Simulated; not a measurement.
# V2Y2Cd2Se6, r2SCAN: a self-consistent calculation at fixed positions

Program: an electronic-structure code (development build), plane waves with its own PAW datasets. The cell is a known structure type with other elements put in, at an estimated volume. It was generated, and needn't be a real material.

## Input

Lengths are in Å, energies in eV and positions fractional. Keys for the starting density, mixing and convergence are left out.

```yaml
crystal:
  lattice:
    - [4.000167, 0.0, 0.0]
    - [2.000083, -7.464568, 0.0]
    - [0.0, 0.0, -10.441524]
  atoms:
    - { symbol: V, position: [0.74239, 0.51522, 0.75] }
    - { symbol: V, position: [0.25761, 0.48478, 0.25] }
    - { symbol: "Y", position: [0.0, 0.0, 0.0] }
    - { symbol: "Y", position: [0.0, 0.0, 0.5] }
    - { symbol: Cd, position: [0.45766, 0.08468, 0.75] }
    - { symbol: Cd, position: [0.54234, 0.91532, 0.25] }
    - { symbol: Se, position: [0.37962, 0.24076, 0.95493] }
    - { symbol: Se, position: [0.62038, 0.75924, 0.45493] }
    - { symbol: Se, position: [0.62038, 0.75924, 0.04507] }
    - { symbol: Se, position: [0.37962, 0.24076, 0.54507] }
    - { symbol: Se, position: [0.05921, 0.88158, 0.75] }
    - { symbol: Se, position: [0.94079, 0.11842, 0.25] }
kpoints:
  mp_grid: { grid: [5, 3, 2], shift: [0.5, 0.0, 0.5] }
magnetization:
  spin_polarized: false
scf:
  occupations: { method: fermi_dirac, width: 0.0863 }
  lower_state_search: "off"
hamiltonian:
  pseudopotentials: { kind: paw }
  xc: r2scan
basis:
  ecutwfc: 500
```

## Result

- Free energy: -62960.6372 eV per cell, -5246.7198 eV per atom (its zero depends on the PAW datasets)
- Energy extrapolated to zero smearing: -62960.5673 eV per cell
- Valence electrons: 184
- k-points at the start of the run: 8
- Spin: not polarised

Electrons near each atom are the smooth valence density's integral over a sphere (radii in Å: V 1.40, Y 1.40, Cd 1.40, Se 1.40). The spheres may overlap, only waves up to 11 Å⁻¹ are summed, and the values aren't ionic charges.

| Atom | Electrons |
|---|---|
| V 1 | 11.42 |
| V 2 | 11.42 |
| Y 3 | 9.00 |
| Y 4 | 9.00 |
| Cd 5 | 19.12 |
| Cd 6 | 19.12 |
| Se 7 | 15.22 |
| Se 8 | 15.22 |
| Se 9 | 15.22 |
| Se 10 | 15.22 |
| Se 11 | 15.30 |
| Se 12 | 15.30 |

Long-wave Fourier components of the smooth valence density, as its integral over the cell times exp(-iG·r), in electrons:

| h k l | d, Å | Re | Im |
|---|---|---|---|
| 0 1 0 | 7.465 | 52.6 | 0.00 |
| 0 1 1 | 6.072 | 12.5 | 0.00 |
| 0 1 -1 | 6.072 | -12.5 | 0.00 |
| 0 0 2 | 5.221 | -20.3 | 0.00 |
| 0 1 2 | 4.278 | -10.0 | 0.00 |
| 0 1 -2 | 4.278 | -10.0 | 0.00 |
| 1 0 0 | 3.864 | -30.5 | 0.00 |
| 1 1 0 | 3.864 | -30.5 | 0.00 |
| 0 2 0 | 3.732 | -0.73 | 0.00 |
| 1 0 1 | 3.624 | 7.62 | 0.00 |
| 1 0 -1 | 3.624 | -7.62 | 0.00 |
| 1 1 1 | 3.624 | -7.62 | 0.00 |
| 1 1 -1 | 3.624 | 7.62 | 0.00 |
| 0 2 1 | 3.514 | 6.87 | 0.00 |

This state isn't known to be the ground state.
